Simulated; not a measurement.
# N4S4Sr2C4, a composed functional: a self-consistent calculation at fixed positions

Program: an electronic-structure code (development build), plane waves with its own PAW datasets. The cell matches entry 1532305 of the Crystallography Open Database, at 0.992 times its volume per atom.

## Input

Lengths are in Å, energies in eV and positions fractional. Keys for the starting density, mixing and convergence are left out.

```yaml
crystal:
  lattice:
    - [4.914449, 3.305721, 0.0]
    - [4.914449, -3.305721, 0.0]
    - [0.184031, 0.0, -8.172217]
  atoms:
    - { symbol: "N", position: [0.7204, 0.1626, 0.4471] }
    - { symbol: "N", position: [0.8374, 0.2796, 0.0529] }
    - { symbol: "N", position: [0.2796, 0.8374, 0.5529] }
    - { symbol: "N", position: [0.1626, 0.7204, 0.9471] }
    - { symbol: S, position: [0.2433, 0.3501, 0.3261] }
    - { symbol: S, position: [0.6499, 0.7567, 0.1739] }
    - { symbol: S, position: [0.7567, 0.6499, 0.6739] }
    - { symbol: S, position: [0.3501, 0.2433, 0.8261] }
    - { symbol: Sr, position: [0.098, 0.902, 0.25] }
    - { symbol: Sr, position: [0.902, 0.098, 0.75] }
    - { symbol: C, position: [0.5198, 0.2412, 0.3972] }
    - { symbol: C, position: [0.7588, 0.4802, 0.1028] }
    - { symbol: C, position: [0.4802, 0.7588, 0.6028] }
    - { symbol: C, position: [0.2412, 0.5198, 0.8972] }
kpoints:
  mp_grid: { grid: [4, 4, 3], shift: [0.0, 0.0, 0.0] }
magnetization:
  spin_polarized: false
scf:
  occupations: { method: fermi_dirac, width: 0.0271 }
  lower_state_search: "off"
hamiltonian:
  pseudopotentials: { kind: paw }
  xc: { exchange: rpw86, correlation: lyp }
basis:
  ecutwfc: 420
```

## Result

- Free energy: -13415.3759 eV per cell, -958.2411 eV per atom (its zero depends on the PAW datasets)
- Energy extrapolated to zero smearing: -13415.3759 eV per cell
- Valence electrons: 80
- k-points at the start of the run: 17
- Spin: not polarised

Electrons near each atom are the smooth valence density's integral over a sphere (radii in Å: N 1.02, S 1.32, Sr 1.40, C 1.06). The spheres may overlap, only waves up to 11 Å⁻¹ are summed, and the values aren't ionic charges.

| Atom | Electrons |
|---|---|
| N 1 | 5.33 |
| N 2 | 5.33 |
| N 3 | 5.33 |
| N 4 | 5.33 |
| S 5 | 5.69 |
| S 6 | 5.69 |
| S 7 | 5.69 |
| S 8 | 5.69 |
| Sr 9 | 7.98 |
| Sr 10 | 7.98 |
| C 11 | 4.83 |
| C 12 | 4.83 |
| C 13 | 4.83 |
| C 14 | 4.83 |

Long-wave Fourier components of the smooth valence density, as its integral over the cell times exp(-iG·r), in electrons:

| h k l | d, Å | Re | Im |
|---|---|---|---|
| 0 1 0 | 5.485 | 3.92 | 0.00 |
| 1 0 0 | 5.485 | 3.92 | 0.00 |
| 1 1 0 | 4.913 | 13.2 | 0.00 |
| 0 1 1 | 4.581 | -8.27 | 0.00 |
| 1 0 1 | 4.581 | 8.27 | 0.00 |
| 0 1 -1 | 4.528 | -8.18 | 0.00 |
| 1 0 -1 | 4.528 | 8.18 | 0.00 |
| 0 0 2 | 4.086 | -4.92 | 0.00 |
| 1 -1 0 | 3.306 | -2.25 | 0.00 |
| 0 1 2 | 3.297 | 6.79 | 0.00 |
| 1 0 2 | 3.297 | 6.79 | 0.00 |
| 0 1 -2 | 3.257 | -17.8 | 0.00 |
| 1 0 -2 | 3.257 | -17.8 | 0.00 |
| 1 1 2 | 3.177 | -15.8 | 0.00 |

This state isn't known to be the ground state.
